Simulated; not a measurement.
# MgCNi3InLi2Au, PBE: a self-consistent calculation at fixed positions

Program: an electronic-structure code (development build), plane waves with its own PAW datasets. The cell is a stack of two films. It was generated, and needn't be a real material.

## Input

Lengths are in Å, energies in eV and positions fractional. Keys for the starting density, mixing and convergence are left out.

```yaml
crystal:
  lattice:
    - [4.937227, 0.000642, -0.006325]
    - [-0.00054, -4.182093, 0.008682]
    - [-0.008527, -0.013909, 6.690876]
  atoms:
    - { symbol: Mg, position: [0.855228, 0.722308, 0.115514] }
    - { symbol: C, position: [0.364064, 0.250575, 0.076866] }
    - { symbol: Ni, position: [0.554886, 0.14061, 0.310503] }
    - { symbol: Ni, position: [0.062992, 0.176407, 0.297537] }
    - { symbol: Ni, position: [0.298005, 0.756615, 0.107632] }
    - { symbol: In, position: [0.639864, 0.782042, 0.554526] }
    - { symbol: Li, position: [0.153871, 0.801956, 0.841278] }
    - { symbol: Au, position: [0.675939, 0.27469, 0.810314] }
    - { symbol: Li, position: [0.15792, 0.308446, 0.607614] }
kpoints:
  mp_grid: { grid: [4, 4, 3], shift: [0.0, 0.0, 0.0] }
magnetization:
  spin_polarized: false
scf:
  occupations: { method: fermi_dirac }
  lower_state_search: "off"
hamiltonian:
  pseudopotentials: { kind: paw }
  xc: pbe
basis:
  ecutwfc: 420
```

## Result

- Free energy: -38846.9806 eV per cell, -4316.3312 eV per atom (its zero depends on the PAW datasets)
- Energy extrapolated to zero smearing: -38846.8976 eV per cell
- Valence electrons: 106
- k-points at the start of the run: 26
- Spin: not polarised

Electrons near each atom are the smooth valence density's integral over a sphere (radii in Å: Mg 1.40, C 1.06, Ni 1.38, In 1.40, Li 1.40, Au 1.40). The spheres may overlap, only waves up to 11 Å⁻¹ are summed, and the values aren't ionic charges.

| Atom | Electrons |
|---|---|
| Mg 1 | 9.26 |
| C 2 | 3.58 |
| Ni 3 | 18.09 |
| Ni 4 | 17.65 |
| Ni 5 | 17.90 |
| In 6 | 11.65 |
| Li 7 | 3.32 |
| Au 8 | 17.86 |
| Li 9 | 2.81 |

Long-wave Fourier components of the smooth valence density, as its integral over the cell times exp(-iG·r), in electrons:

| h k l | d, Å | Re | Im |
|---|---|---|---|
| 0 0 1 | 6.691 | 6.88 | -26.6 |
| 1 0 0 | 4.937 | -12.9 | 6.22 |
| 0 1 0 | 4.182 | 15.5 | -10.5 |
| 1 0 -1 | 3.978 | 21.1 | -4.53 |
| 1 0 1 | 3.968 | -15.8 | -16.3 |
| 0 1 1 | 3.553 | -8.47 | -3.25 |
| 0 1 -1 | 3.540 | -6.29 | 28.1 |
| 0 0 2 | 3.345 | -19.9 | -2.02 |
| 1 -1 0 | 3.192 | -13.4 | -2.35 |
| 1 1 0 | 3.191 | 5.92 | -0.35 |
| 1 -1 -1 | 2.886 | -17.5 | -10.2 |
| 1 1 1 | 2.882 | 14.4 | 13.0 |
| 1 1 -1 | 2.878 | 20.7 | -3.87 |
| 1 -1 1 | 2.875 | -8.42 | -14.2 |

This state isn't known to be the ground state.
